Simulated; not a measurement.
# O8Cu2Cr4, r2SCAN: a self-consistent calculation at fixed positions

Program: an electronic-structure code (development build), plane waves with its own PAW datasets. The cell is a slab in vacuum. It was generated, and needn't be a real material.

## Input

Lengths are in Å, energies in eV and positions fractional. Keys for the starting density, mixing and convergence are left out.

```yaml
crystal:
  lattice:
    - [5.747719, 0.0, 0.0]
    - [-2.589702, 5.215278, 0.0]
    - [0.0, 0.0, 21.06279253]
  atoms:
    - { symbol: O, position: [0.233378, 0.785711, 0.59418365] }
    - { symbol: O, position: [0.978444, 0.423778, 0.48502422] }
    - { symbol: O, position: [0.000199, 0.982883, 0.4675368] }
    - { symbol: O, position: [0.520052, 0.078944, 0.46619946] }
    - { symbol: O, position: [0.73276, 0.271087, 0.58233754] }
    - { symbol: O, position: [0.69678, 0.772524, 0.59644477] }
    - { symbol: O, position: [0.523231, 0.497593, 0.46667746] }
    - { symbol: O, position: [0.135547, 0.261941, 0.57468495] }
    - { symbol: Cu, position: [0.145243, 0.783756, 0.50342424] }
    - { symbol: Cu, position: [0.533364, 0.472975, 0.55232746] }
    - { symbol: Cr, position: [0.193705, 0.307493, 0.41947517] }
    - { symbol: Cr, position: [0.796565, 0.076826, 0.52766611] }
    - { symbol: Cr, position: [0.653167, 0.869266, 0.40469269] }
    - { symbol: Cr, position: [0.710565, 0.335723, 0.40355523] }
kpoints:
  mp_grid: { grid: [4, 4, 1], shift: [0.0, 0.0, 0.0] }
magnetization:
  spin_polarized: false
scf:
  occupations: { method: fermi_dirac, width: 0.074 }
  lower_state_search: "off"
hamiltonian:
  pseudopotentials: { kind: paw }
  xc: r2scan
efield:
  axis: 3
  dipole_correction: true
  amplitude: -0.003
basis:
  ecutwfc: 500
```

## Result

- Free energy: -31317.1950 eV per cell, -2236.9425 eV per atom (its zero depends on the PAW datasets)
- Energy extrapolated to zero smearing: -31316.9961 eV per cell
- Valence electrons: 142
- k-points at the start of the run: 10
- Spin: not polarised

Electrons near each atom are the smooth valence density's integral over a sphere (radii in Å: O 0.95, Cu 1.40, Cr 1.40). The spheres may overlap, only waves up to 11 Å⁻¹ are summed, and the values aren't ionic charges.

| Atom | Electrons |
|---|---|
| O 1 | 5.24 |
| O 2 | 5.61 |
| O 3 | 5.71 |
| O 4 | 5.63 |
| O 5 | 5.49 |
| O 6 | 5.41 |
| O 7 | 5.66 |
| O 8 | 5.38 |
| Cu 9 | 18.88 |
| Cu 10 | 19.06 |
| Cr 11 | 13.20 |
| Cr 12 | 14.14 |
| Cr 13 | 12.95 |
| Cr 14 | 13.22 |

Long-wave Fourier components of the smooth valence density, as its integral over the cell times exp(-iG·r), in electrons:

| h k l | d, Å | Re | Im |
|---|---|---|---|
| 0 0 1 | 21.063 | -129 | -5.23 |
| 0 0 2 | 10.531 | 94.8 | 7.12 |
| 0 0 3 | 7.021 | -51.0 | -4.33 |
| 0 0 4 | 5.266 | 11.3 | -1.92 |
| 0 1 0 | 5.215 | -4.12 | -9.17 |
| 1 0 0 | 5.148 | -6.42 | 14.6 |
| 0 1 1 | 5.062 | -2.99 | 5.08 |
| 0 1 -1 | 5.062 | 9.98 | 10.1 |
| 1 0 1 | 5.001 | 7.90 | -11.3 |
| 1 0 -1 | 5.001 | 0.93 | -11.8 |
| 1 -1 0 | 4.917 | 4.33 | 4.94 |
| 1 -1 1 | 4.788 | 0.11 | -1.33 |
| 1 -1 -1 | 4.788 | -7.44 | -4.97 |
| 0 1 2 | 4.674 | 8.48 | 1.61 |

This state isn't known to be the ground state.
